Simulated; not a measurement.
# Sb2Te2S, r2SCAN: a self-consistent calculation at fixed positions

Program: an electronic-structure code (development build), plane waves with its own PAW datasets. The cell is a crystal's, with a point defect. It was generated, and needn't be a real material.

## Input

Lengths are in Å, energies in eV and positions fractional. Keys for the starting density, mixing and convergence are left out.

```yaml
crystal:
  lattice:
    - [2.164523, 3.62938, 0.006912]
    - [-2.182183, 3.639576, -0.058077]
    - [0.16074, -2.493371, 10.231288]
  atoms:
    - { symbol: Sb, position: [0.40271, 0.394045, 0.195131] }
    - { symbol: Sb, position: [0.659772, 0.498146, 0.819825] }
    - { symbol: Te, position: [0.793044, 0.696389, 0.357517] }
    - { symbol: Te, position: [0.305528, 0.058123, 0.674948] }
    - { symbol: S, position: [0.938523, 0.968213, 0.009348] }
kpoints:
  mp_grid: { grid: [5, 5, 2], shift: [0.0, 0.5, 0.0] }
magnetization:
  spin_polarized: false
scf:
  occupations: { method: fermi_dirac }
  lower_state_search: "off"
hamiltonian:
  pseudopotentials: { kind: paw }
  xc: r2scan
basis:
  ecutwfc: 500
```

## Result

- Free energy: -27893.7269 eV per cell, -5578.7454 eV per atom (its zero depends on the PAW datasets)
- Energy extrapolated to zero smearing: -27893.7222 eV per cell
- Valence electrons: 68
- k-points at the start of the run: 26
- Spin: not polarised

Electrons near each atom are the smooth valence density's integral over a sphere (radii in Å: Sb 1.40, Te 1.40, S 1.32). The spheres may overlap, only waves up to 11 Å⁻¹ are summed, and the values aren't ionic charges.

| Atom | Electrons |
|---|---|
| Sb 1 | 12.87 |
| Sb 2 | 12.90 |
| Te 3 | 14.11 |
| Te 4 | 14.12 |
| S 5 | 5.12 |

Long-wave Fourier components of the smooth valence density, as its integral over the cell times exp(-iG·r), in electrons:

| h k l | d, Å | Re | Im |
|---|---|---|---|
| 0 0 1 | 10.210 | 0.06 | 0.81 |
| 0 0 2 | 5.105 | -22.7 | 3.25 |
| 1 0 0 | 3.703 | -11.4 | 4.33 |
| 0 1 0 | 3.695 | -8.10 | 0.68 |
| 0 1 -1 | 3.658 | -11.8 | -16.2 |
| 1 1 -1 | 3.615 | -7.40 | 1.47 |
| 1 0 -1 | 3.602 | -6.23 | 3.92 |
| 1 1 0 | 3.525 | -6.65 | -5.75 |
| 0 0 3 | 3.403 | 5.04 | -4.22 |
| 1 0 1 | 3.373 | 1.88 | -1.80 |
| 0 1 1 | 3.316 | -0.41 | 3.60 |
| 1 1 -2 | 3.301 | -3.30 | 6.93 |
| 0 1 -2 | 3.238 | 25.3 | 18.8 |
| 1 0 -2 | 3.155 | 38.8 | -2.38 |

This state isn't known to be the ground state.
